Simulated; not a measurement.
# O, r2SCAN: a self-consistent calculation at fixed positions

Program: an electronic-structure code (development build), plane waves with its own PAW datasets. The system is an isolated atom, molecule or cluster in a periodic box.

## Input

Lengths are in Å, energies in eV and positions fractional. Keys for the starting density, mixing and convergence are left out.

```yaml
crystal:
  lattice:
    - [10.914546, 0.0, 0.0]
    - [0.0, 9.718887, 0.0]
    - [0.0, 0.0, 11.579001]
  atoms:
    - { symbol: O, position: [0.040978, 0.110168, 0.678807] }
kpoints:
  mp_grid: { grid: [1, 1, 1], shift: [0.0, 0.0, 0.0] }
magnetization:
  spin_polarized: false
scf:
  occupations: { method: gaussian, width: 0.0209 }
  lower_state_search: "off"
hamiltonian:
  pseudopotentials: { kind: paw }
  xc: r2scan
basis:
  ecutwfc: 500
```

## Result

- Free energy: -560.2945 eV per cell, -560.2945 eV per atom (its zero depends on the PAW datasets)
- Energy extrapolated to zero smearing: -560.2784 eV per cell
- Valence electrons: 6
- k-points at the start of the run: 1
- Spin: not polarised

Electrons near each atom are the smooth valence density's integral over a sphere (radii in Å: O 0.95). The spheres may overlap, only waves up to 11 Å⁻¹ are summed, and the values aren't ionic charges.

| Atom | Electrons |
|---|---|
| O 1 | 5.02 |

Long-wave Fourier components of the smooth valence density, as its integral over the cell times exp(-iG·r), in electrons:

| h k l | d, Å | Re | Im |
|---|---|---|---|
| 0 0 1 | 11.579 | -2.53 | 5.27 |
| 1 0 0 | 10.915 | 5.63 | -1.48 |
| 0 1 0 | 9.719 | 4.45 | -3.69 |
| 1 0 1 | 7.942 | -1.07 | 5.57 |
| 1 0 -1 | 7.942 | -3.68 | -4.32 |
| 0 1 1 | 7.444 | 1.37 | 5.47 |
| 0 1 -1 | 7.444 | -5.12 | -2.36 |
| 1 1 0 | 7.258 | 3.27 | -4.57 |
| 1 -1 0 | 7.258 | 5.09 | 2.36 |
| 1 1 1 | 6.150 | 2.64 | 4.80 |
| 1 1 -1 | 6.150 | -5.39 | -0.95 |
| 1 -1 1 | 6.150 | -4.23 | 3.48 |
| 1 -1 -1 | 6.150 | -0.07 | -5.48 |
| 0 0 2 | 5.790 | -3.39 | -4.22 |

This state isn't known to be the ground state.
